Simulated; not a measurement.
# SiInI3, r2SCAN: a self-consistent calculation at fixed positions

Program: an electronic-structure code (development build), plane waves with its own PAW datasets. The cell is a known structure type with other elements put in, then strained and with its atoms displaced. It was generated, and needn't be a real material.

## Input

Lengths are in Å, energies in eV and positions fractional. Keys for the starting density, mixing and convergence are left out.

```yaml
crystal:
  lattice:
    - [5.601265, 0.049078, -0.077551]
    - [0.049078, 5.515811, 0.122815]
    - [-0.077551, 0.122815, 5.79507]
  atoms:
    - { symbol: Si, position: [0.527935, 0.445946, 0.495753] }
    - { symbol: In, position: [0.048545, 0.954816, 0.063486] }
    - { symbol: I, position: [0.995895, 0.510603, 0.495225] }
    - { symbol: I, position: [0.495746, 0.018405, 0.468058] }
    - { symbol: I, position: [0.493872, 0.503754, 0.9627] }
kpoints:
  mp_grid: { grid: [3, 3, 3], shift: [0.5, 0.5, 0.5] }
magnetization:
  spin_polarized: false
scf:
  occupations: { method: fermi_dirac }
  lower_state_search: "off"
hamiltonian:
  pseudopotentials: { kind: paw }
  xc: r2scan
basis:
  ecutwfc: 500
```

## Result

- Free energy: -28835.3626 eV per cell, -5767.0725 eV per atom (its zero depends on the PAW datasets)
- Energy extrapolated to zero smearing: -28835.3553 eV per cell
- Valence electrons: 68
- k-points at the start of the run: 14
- Spin: not polarised

Electrons near each atom are the smooth valence density's integral over a sphere (radii in Å: Si 1.40, In 1.40, I 1.40). The spheres may overlap, only waves up to 11 Å⁻¹ are summed, and the values aren't ionic charges.

| Atom | Electrons |
|---|---|
| Si 1 | 3.20 |
| In 2 | 11.18 |
| I 3 | 15.13 |
| I 4 | 15.21 |
| I 5 | 15.10 |

Long-wave Fourier components of the smooth valence density, as its integral over the cell times exp(-iG·r), in electrons:

| h k l | d, Å | Re | Im |
|---|---|---|---|
| 0 0 1 | 5.789 | -7.35 | -4.22 |
| 1 0 0 | 5.599 | -6.79 | -3.31 |
| 0 1 0 | 5.511 | -6.71 | 1.75 |
| 0 1 1 | 4.082 | -1.29 | -4.54 |
| 1 0 -1 | 4.082 | -1.47 | 0.82 |
| 1 0 1 | 3.970 | -3.48 | -7.37 |
| 1 1 0 | 3.965 | -1.41 | 1.88 |
| 0 1 -1 | 3.907 | -2.56 | 11.9 |
| 1 -1 0 | 3.892 | -2.98 | -7.92 |
| 1 -1 -1 | 3.308 | 39.5 | -2.70 |
| 1 1 1 | 3.289 | 38.4 | 0.25 |
| 1 1 -1 | 3.253 | 37.9 | -3.41 |
| 1 -1 1 | 3.157 | 33.8 | 1.90 |
| 0 0 2 | 2.895 | 33.5 | 3.75 |

This state isn't known to be the ground state.
